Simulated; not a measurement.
# Ba2Zn2P2F2Ag2Hg4Ti2, PBEsol +U: a self-consistent calculation at fixed positions

Program: an electronic-structure code (development build), plane waves with its own PAW datasets. The cell is a stack of two films. It was generated, and needn't be a real material.

## Input

Lengths are in Å, energies in eV and positions fractional. Keys for the starting density, mixing and convergence are left out.

```yaml
crystal:
  lattice:
    - [4.184391, -0.069115, 0.085431]
    - [-0.069115, 4.20764, 0.077157]
    - [0.38395, 0.346764, 18.707999]
  atoms:
    - { symbol: Ba, position: [0.227017, 0.437476, 0.385621] }
    - { symbol: Ba, position: [0.75965, 0.991529, 0.060886] }
    - { symbol: Zn, position: [0.376581, 0.041867, 0.217008] }
    - { symbol: Zn, position: [0.676725, 0.511689, 0.218711] }
    - { symbol: P, position: [0.753589, 0.029987, 0.286276] }
    - { symbol: P, position: [0.224052, 0.506679, 0.144232] }
    - { symbol: F, position: [0.175721, 0.032205, 0.47401] }
    - { symbol: F, position: [0.693671, 0.521428, 0.463227] }
    - { symbol: Ag, position: [0.721447, 0.105846, 0.595123] }
    - { symbol: Ag, position: [0.795281, 0.163827, 0.791661] }
    - { symbol: Hg, position: [0.683869, 0.60589, 0.69355] }
    - { symbol: Hg, position: [0.750216, 0.647379, 0.913796] }
    - { symbol: Hg, position: [0.255021, 0.148813, 0.698215] }
    - { symbol: Hg, position: [0.192419, 0.141932, 0.927432] }
    - { symbol: Ti, position: [0.250058, 0.645267, 0.574775] }
    - { symbol: Ti, position: [0.251664, 0.564656, 0.814068] }
kpoints:
  mp_grid: { grid: [4, 4, 1], shift: [0.0, 0.5, 0.5] }
magnetization:
  spin_polarized: false
scf:
  occupations: { method: fermi_dirac }
  lower_state_search: "off"
hamiltonian:
  pseudopotentials: { kind: paw }
  xc: pbesol
  hubbard:
    projectors: all-electron-ortho-atomic
    sites: [{ species: Ti, l: d, u_eff: 5.77 }]
total_charge: -1
basis:
  ecutwfc: 420
```

## Result

- Free energy: -96014.0695 eV per cell, -6000.8793 eV per atom (its zero depends on the PAW datasets)
- Energy extrapolated to zero smearing: -96014.0079 eV per cell
- Valence electrons: 211
- k-points at the start of the run: 8
- Spin: not polarised

Electrons near each atom are the smooth valence density's integral over a sphere (radii in Å: Ba 1.40, Zn 1.40, P 1.39, F 0.96, Ag 1.40, Hg 1.40, Ti 1.40). The spheres may overlap, only waves up to 11 Å⁻¹ are summed, and the values aren't ionic charges.

| Atom | Electrons |
|---|---|
| Ba 1 | 7.43 |
| Ba 2 | 7.44 |
| Zn 3 | 11.72 |
| Zn 4 | 11.57 |
| P 5 | 4.74 |
| P 6 | 4.53 |
| F 7 | 6.68 |
| F 8 | 6.66 |
| Ag 9 | 18.18 |
| Ag 10 | 18.36 |
| Hg 11 | 18.92 |
| Hg 12 | 18.77 |
| Hg 13 | 18.93 |
| Hg 14 | 18.77 |
| Ti 15 | 10.42 |
| Ti 16 | 10.77 |

Eigenvalues of the Hubbard occupation matrices (for one spin):

- Ti 15 3d: 0.04 0.07 0.07 0.12 0.95
- Ti 16 3d: 0.08 0.11 0.14 0.20 0.90

Long-wave Fourier components of the smooth valence density, as its integral over the cell times exp(-iG·r), in electrons:

| h k l | d, Å | Re | Im |
|---|---|---|---|
| 0 0 1 | 18.686 | -0.37 | 56.5 |
| 0 0 2 | 9.343 | -25.3 | -4.40 |
| 0 0 3 | 6.229 | -4.11 | 26.6 |
| 0 0 4 | 4.672 | 3.01 | 36.1 |
| 0 1 0 | 4.204 | 3.72 | -19.1 |
| 1 0 0 | 4.180 | -8.84 | 13.9 |
| 0 1 1 | 4.135 | 11.6 | 4.68 |
| 1 0 1 | 4.116 | -1.47 | 11.1 |
| 0 1 -1 | 4.068 | -7.74 | -0.49 |
| 1 0 -1 | 4.043 | 16.5 | -6.27 |
| 0 1 2 | 3.889 | 5.36 | 0.11 |
| 1 0 2 | 3.877 | 22.2 | 10.5 |
| 0 1 -2 | 3.780 | 5.29 | 23.1 |
| 1 0 -2 | 3.757 | 6.90 | -23.5 |

A later search on this cell and these settings reached a lower state, so the state above isn't the ground state.
